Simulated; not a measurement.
# Rb4Te4Au4, r2SCAN: a self-consistent calculation at fixed positions

Program: an electronic-structure code (development build), plane waves with its own PAW datasets. The cell is a slab in vacuum. It was generated, and needn't be a real material.

## Input

Lengths are in Å, energies in eV and positions fractional. Keys for the starting density, mixing and convergence are left out.

```yaml
crystal:
  lattice:
    - [4.822089, 0.0, 0.0]
    - [0.015374, -10.62904, 0.0]
    - [0.0, 0.0, 24.11432045]
  atoms:
    - { symbol: Rb, position: [0.726807, 0.009931, 0.40570607] }
    - { symbol: Rb, position: [0.268387, 0.970414, 0.58609652] }
    - { symbol: Rb, position: [0.777799, 0.496038, 0.41354663] }
    - { symbol: Rb, position: [0.286132, 0.490936, 0.58821899] }
    - { symbol: Te, position: [0.28705, 0.740902, 0.36365155] }
    - { symbol: Te, position: [0.755573, 0.734907, 0.53679567] }
    - { symbol: Te, position: [0.288186, 0.228055, 0.47291137] }
    - { symbol: Te, position: [0.779812, 0.205808, 0.64751236] }
    - { symbol: Au, position: [0.295402, 0.251957, 0.35248764] }
    - { symbol: Au, position: [0.779045, 0.233334, 0.52939883] }
    - { symbol: Au, position: [0.264886, 0.740151, 0.47552102] }
    - { symbol: Au, position: [0.76709, 0.732005, 0.64308744] }
kpoints:
  mp_grid: { grid: [4, 2, 1], shift: [0.0, 0.0, 0.0] }
magnetization:
  spin_polarized: false
scf:
  occupations: { method: methfessel_paxton, width: 0.1948 }
  lower_state_search: "off"
hamiltonian:
  pseudopotentials: { kind: paw }
  xc: r2scan
efield:
  axis: 3
  dipole_correction: true
  amplitude: -0.109
basis:
  ecutwfc: 500
```

## Result

- Free energy: -93748.9482 eV per cell, -7812.4124 eV per atom (its zero depends on the PAW datasets)
- Energy extrapolated to zero smearing: -93748.9347 eV per cell
- Valence electrons: 176
- k-points at the start of the run: 6
- Spin: not polarised

Electrons near each atom are the smooth valence density's integral over a sphere (radii in Å: Rb 1.40, Te 1.40, Au 1.40). The spheres may overlap, only waves up to 11 Å⁻¹ are summed, and the values aren't ionic charges.

| Atom | Electrons |
|---|---|
| Rb 1 | 7.45 |
| Rb 2 | 7.46 |
| Rb 3 | 7.45 |
| Rb 4 | 7.45 |
| Te 5 | 14.03 |
| Te 6 | 14.13 |
| Te 7 | 14.06 |
| Te 8 | 13.98 |
| Au 9 | 17.70 |
| Au 10 | 17.77 |
| Au 11 | 17.80 |
| Au 12 | 17.79 |

Long-wave Fourier components of the smooth valence density, as its integral over the cell times exp(-iG·r), in electrons:

| h k l | d, Å | Re | Im |
|---|---|---|---|
| 0 0 1 | 24.114 | -141 | 1.64 |
| 0 0 2 | 12.057 | 61.9 | -2.32 |
| 0 1 0 | 10.629 | 2.37 | 0.81 |
| 0 1 1 | 9.726 | -7.78 | 0.18 |
| 0 1 -1 | 9.726 | 4.42 | -3.75 |
| 0 0 3 | 8.038 | 7.00 | 2.33 |
| 0 1 2 | 7.973 | 7.20 | 0.67 |
| 0 1 -2 | 7.973 | -6.66 | 5.12 |
| 0 1 3 | 6.411 | -1.16 | -0.33 |
| 0 1 -3 | 6.411 | 2.29 | -1.82 |
| 0 0 4 | 6.029 | -26.7 | -2.77 |
| 0 2 0 | 5.314 | -87.8 | -20.5 |
| 0 1 4 | 5.244 | -5.36 | -2.82 |
| 0 1 -4 | 5.244 | 5.09 | -4.68 |

This state isn't known to be the ground state.
